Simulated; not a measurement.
# KHSiGa, PBE: a self-consistent calculation at fixed positions

Program: an electronic-structure code (development build), plane waves with its own PAW datasets. The cell is a known structure type with other elements put in, at an estimated volume. It was generated, and needn't be a real material.

## Input

Lengths are in Å, energies in eV and positions fractional. Keys for the starting density, mixing and convergence are left out.

```yaml
crystal:
  lattice:
    - [4.322828, 0.0, 0.0]
    - [-2.161414, 3.743681, 0.0]
    - [0.0, 0.0, 5.296431]
  atoms:
    - { symbol: K, position: [0.0, 0.0, 0.0] }
    - { symbol: H, position: [0.6667, 0.3333, 0.8759] }
    - { symbol: Si, position: [0.3333, 0.6667, 0.4555] }
    - { symbol: Ga, position: [0.6667, 0.3333, 0.5423] }
kpoints:
  mp_grid: { grid: [5, 5, 4], shift: [0.0, 0.0, 0.5] }
magnetization:
  spin_polarized: false
scf:
  occupations: { method: fermi_dirac, width: 0.0147 }
  lower_state_search: "off"
hamiltonian:
  pseudopotentials: { kind: paw }
  xc: pbe
basis:
  ecutwfc: 420
```

## Result

- Free energy: -5972.0906 eV per cell, -1493.0227 eV per atom (its zero depends on the PAW datasets)
- Energy extrapolated to zero smearing: -5972.0895 eV per cell
- Valence electrons: 27
- k-points at the start of the run: 30
- Spin: not polarised

Electrons near each atom are the smooth valence density's integral over a sphere (radii in Å: K 1.40, H 0.66, Si 1.40, Ga 1.40). The spheres may overlap, only waves up to 11 Å⁻¹ are summed, and the values aren't ionic charges.

| Atom | Electrons |
|---|---|
| K 1 | 7.87 |
| H 2 | 0.64 |
| Si 3 | 3.13 |
| Ga 4 | 12.04 |

Long-wave Fourier components of the smooth valence density, as its integral over the cell times exp(-iG·r), in electrons:

| h k l | d, Å | Re | Im |
|---|---|---|---|
| 0 0 1 | 5.296 | -5.71 | 2.86 |
| 1 0 0 | 3.744 | -0.38 | 7.94 |
| 0 1 0 | 3.744 | -0.38 | -7.94 |
| 1 -1 0 | 3.744 | -0.38 | -7.94 |
| 0 1 1 | 3.057 | 12.6 | 4.98 |
| 0 1 -1 | 3.057 | 7.02 | 7.59 |
| 1 0 1 | 3.057 | 7.02 | -7.59 |
| 1 0 -1 | 3.057 | 12.6 | -4.98 |
| 1 -1 1 | 3.057 | 12.6 | 4.97 |
| 1 -1 -1 | 3.057 | 7.02 | 7.59 |
| 0 0 2 | 2.648 | 12.3 | -3.20 |
| 0 1 2 | 2.162 | -2.70 | -3.79 |
| 0 1 -2 | 2.162 | 2.99 | -6.89 |
| 1 0 2 | 2.162 | 2.99 | 6.89 |

This state isn't known to be the ground state.
